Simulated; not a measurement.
# Ti2Ru2, LDA with spin-orbit coupling: a self-consistent calculation at fixed positions

Program: an electronic-structure code (development build), plane waves with its own PAW datasets. The cell is a known structure type with other elements put in, at an estimated volume. It was generated, and needn't be a real material.

## Input

Lengths are in Å, energies in eV and positions fractional. Keys for the starting density, mixing and convergence are left out.

```yaml
crystal:
  lattice:
    - [3.01562734, 0.0, 0.0]
    - [-0.67405874, 4.83416473, 0.0]
    - [0.0, 0.0, 4.29405657]
  atoms:
    - { symbol: Ti, position: [0.5887, 0.2816, 0.25], spin: 1, spin_axis: [0.0, 0.0, 1.0] }
    - { symbol: Ti, position: [0.4113, 0.7184, 0.75], spin: 1, spin_axis: [0.0, 0.0, 1.0] }
    - { symbol: Ru, position: [0.0387, 0.1748, 0.75], spin: 2, spin_axis: [0.0, 0.0, 1.0] }
    - { symbol: Ru, position: [0.9613, 0.8252, 0.25], spin: 2, spin_axis: [0.0, 0.0, 1.0] }
kpoints:
  mp_grid: { grid: [6, 4, 4], shift: [0.0, 0.5, 0.5] }
magnetization:
  noncollinear: true
  spin_orbit: true
scf:
  occupations: { method: fermi_dirac }
hamiltonian:
  pseudopotentials: { kind: paw_fr }
  xc: lda
basis:
  ecutwfc: 420
```

## Result

- Free energy: -16421.6049 eV per cell, -4105.4012 eV per atom (its zero depends on the PAW datasets)
- Energy extrapolated to zero smearing: -16421.5367 eV per cell
- Valence electrons: 56
- k-points at the start of the run: 24
- Spin: spinor wavefunctions, with every site's spin moment under 0.01 μB

Electrons near each atom are the smooth valence density's integral over a sphere (radii in Å: Ti 1.40, Ru 1.40). The spheres may overlap, only waves up to 11 Å⁻¹ are summed, and the values aren't ionic charges.

| Atom | Electrons |
|---|---|
| Ti 1 | 11.07 |
| Ti 2 | 11.07 |
| Ru 3 | 15.30 |
| Ru 4 | 15.30 |

Long-wave Fourier components of the smooth valence density, as its integral over the cell times exp(-iG·r), in electrons:

| h k l | d, Å | Re | Im |
|---|---|---|---|
| 0 1 0 | 4.834 | 8.08 | 0.00 |
| 0 1 1 | 3.210 | 3.22 | 0.00 |
| 0 1 -1 | 3.210 | -3.22 | 0.00 |
| 1 0 0 | 2.987 | 6.37 | 0.00 |
| 1 -1 0 | 2.714 | 6.74 | 0.00 |
| 1 0 1 | 2.452 | 10.2 | 0.00 |
| 1 0 -1 | 2.452 | -10.2 | 0.00 |
| 0 2 0 | 2.417 | -19.9 | 0.00 |
| 1 1 0 | 2.397 | 11.5 | 0.00 |
| 1 -1 1 | 2.294 | -21.2 | 0.00 |
| 1 -1 -1 | 2.294 | 21.2 | 0.00 |
| 0 0 2 | 2.147 | -23.3 | 0.00 |
| 0 2 1 | 2.106 | 14.0 | 0.00 |
| 0 2 -1 | 2.106 | -14.0 | 0.00 |

This state isn't known to be the ground state.
